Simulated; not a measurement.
# PdRb2Br6, a composed functional: a self-consistent calculation at fixed positions

Program: an electronic-structure code (development build), plane waves with its own PAW datasets. The cell matches entry 1010637 of the Crystallography Open Database, at 0.997 times its volume per atom.

## Input

Lengths are in Å, energies in eV and positions fractional. Keys for the starting density, mixing and convergence are left out.

```yaml
crystal:
  lattice:
    - [0.0, 5.005608, 5.005608]
    - [5.005608, 0.0, 5.005608]
    - [5.005608, 5.005608, 0.0]
  atoms:
    - { symbol: Pd, position: [0.0, 0.0, 0.0] }
    - { symbol: Rb, position: [0.25, 0.25, 0.25] }
    - { symbol: Rb, position: [0.75, 0.75, 0.75] }
    - { symbol: Br, position: [0.75, 0.25, 0.25] }
    - { symbol: Br, position: [0.25, 0.75, 0.25] }
    - { symbol: Br, position: [0.25, 0.75, 0.75] }
    - { symbol: Br, position: [0.75, 0.25, 0.75] }
    - { symbol: Br, position: [0.25, 0.25, 0.75] }
    - { symbol: Br, position: [0.75, 0.75, 0.25] }
kpoints:
  mp_grid: { grid: [2, 2, 2], shift: [0, 0, 0] }
magnetization:
  spin_polarized: false
scf:
  occupations: { method: fermi_dirac, width: 0.0488 }
hamiltonian:
  pseudopotentials: { kind: paw }
  xc:
    exchange: pbe
    correlation: pbe
    exx: { coeff: 0.215, omega: 0.289 }
basis:
  ecutwfc: 420
```

## Result

The hybrid ran on the mesh above. Its free energy and density were then corrected to a 3×3×3 mesh, by adding the change that a PBE run showed between the two meshes.

- Free energy: -30230.9714 eV per cell, -3358.9968 eV per atom (its zero depends on the PAW datasets)
- Valence electrons: 78
- k-points at the start of the run: 3
- Spin: not polarised

Electrons near each atom are the smooth valence density's integral over a sphere (radii in Å: Pd 1.40, Rb 1.40, Br 1.40). The spheres may overlap, only waves up to 11 Å⁻¹ are summed, and the values aren't ionic charges.

| Atom | Electrons |
|---|---|
| Pd 1 | 17.29 |
| Rb 2 | 7.46 |
| Rb 3 | 7.46 |
| Br 4 | 6.08 |
| Br 5 | 6.08 |
| Br 6 | 6.08 |
| Br 7 | 6.08 |
| Br 8 | 6.08 |
| Br 9 | 6.08 |

Long-wave Fourier components of the smooth valence density, as its integral over the cell times exp(-iG·r), in electrons:

| h k l | d, Å | Re | Im |
|---|---|---|---|
| 0 0 1 | 5.780 | 15.7 | 0.00 |
| 0 1 0 | 5.780 | 15.7 | 0.00 |
| 1 0 0 | 5.780 | 15.7 | 0.00 |
| 1 1 1 | 5.780 | 15.7 | 0.00 |
| 0 1 1 | 5.006 | 12.1 | 0.00 |
| 1 0 1 | 5.006 | 12.1 | 0.00 |
| 1 1 0 | 5.006 | 12.1 | 0.00 |
| 0 1 -1 | 3.539 | 15.2 | 0.00 |
| 1 0 -1 | 3.539 | 15.2 | 0.00 |
| 1 1 2 | 3.539 | 15.2 | 0.00 |
| 1 -1 0 | 3.539 | 15.2 | 0.00 |
| 1 2 1 | 3.539 | 15.2 | 0.00 |
| 2 1 1 | 3.539 | 15.2 | 0.00 |
| 0 1 2 | 3.018 | 11.6 | 0.00 |

This state isn't known to be the ground state.
